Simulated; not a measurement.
# Sb4Cu2Pr2, PBE: a self-consistent calculation at fixed positions

Program: an electronic-structure code (development build), plane waves with its own PAW datasets. The cell matches entry 1526710 of the Crystallography Open Database, at 0.987 times its volume per atom.

## Input

Lengths are in Å, energies in eV and positions fractional. Keys for the starting density, mixing and convergence are left out.

```yaml
crystal:
  lattice:
    - [4.28724123, 0.0, 0.0]
    - [0.0, 4.28724123, 0.0]
    - [0.0, 0.0, 10.12066144]
  atoms:
    - { symbol: Sb, position: [0.25, 0.25, 0.6565], spin: 0.0 }
    - { symbol: Sb, position: [0.75, 0.75, 0.3435], spin: 0.0 }
    - { symbol: Cu, position: [0.75, 0.25, 0.0], spin: 1.0 }
    - { symbol: Cu, position: [0.25, 0.75, 0.0], spin: -1.0 }
    - { symbol: Pr, position: [0.25, 0.25, 0.2503], spin: 2.0 }
    - { symbol: Pr, position: [0.75, 0.75, 0.7497], spin: -2.0 }
    - { symbol: Sb, position: [0.75, 0.25, 0.5], spin: 0.0 }
    - { symbol: Sb, position: [0.25, 0.75, 0.5], spin: 0.0 }
kpoints:
  mp_grid: { grid: [4, 4, 2], shift: [0.0, 0.0, 0.5] }
magnetization:
  spin_polarized: true
scf:
  occupations: { method: fermi_dirac }
hamiltonian:
  pseudopotentials: { kind: paw }
  xc: pbe
basis:
  ecutwfc: 420
```

## Result

- Free energy: -53050.8748 eV per cell, -6631.3593 eV per atom (its zero depends on the PAW datasets)
- Energy extrapolated to zero smearing: -53050.6406 eV per cell
- Valence electrons: 124
- k-points at the start of the run: 16 (the crystal's symmetry wasn't imposed)
- Spin: collinear
- Total spin moment of the cell: about 0.0 μB

Electrons near each atom are the smooth valence density's integral over a sphere (radii in Å: Sb 1.40, Cu 1.40, Pr 1.40). The spheres may overlap, only waves up to 11 Å⁻¹ are summed, and the values aren't ionic charges. The spin moments are the program's own, from other spheres that don't overlap.

| Atom | Electrons | Spin moment, μB |
|---|---|---|
| Sb 1 | 13.56 | 0.02 |
| Sb 2 | 13.56 | -0.02 |
| Cu 3 | 18.12 | 0.00 |
| Cu 4 | 18.12 | 0.00 |
| Pr 5 | 10.52 | 2.14 |
| Pr 6 | 10.52 | -2.14 |
| Sb 7 | 13.62 | 0.00 |
| Sb 8 | 13.62 | 0.00 |

Long-wave Fourier components of the smooth valence density, as its integral over the cell times exp(-iG·r), in electrons:

| h k l | d, Å | Re | Im |
|---|---|---|---|
| 0 0 1 | 10.121 | -7.02 | 0.00 |
| 0 0 2 | 5.060 | 30.5 | 0.00 |
| 0 1 1 | 3.948 | 2.53 | 0.00 |
| 0 1 -1 | 3.948 | -2.53 | 0.00 |
| 1 0 1 | 3.948 | 2.53 | 0.00 |
| 1 0 -1 | 3.948 | -2.53 | 0.00 |
| 0 0 3 | 3.374 | 30.6 | 0.00 |
| 0 1 2 | 3.271 | -17.2 | 0.00 |
| 0 1 -2 | 3.271 | 17.2 | 0.00 |
| 1 0 2 | 3.271 | -17.2 | 0.00 |
| 1 0 -2 | 3.271 | 17.2 | 0.00 |
| 1 1 0 | 3.031 | 17.8 | 0.00 |
| 1 -1 0 | 3.031 | -17.8 | 0.00 |
| 1 1 1 | 2.904 | 21.0 | 0.00 |

This state isn't known to be the ground state. An open f shell has many self-consistent states, and a run often ends in a higher one.
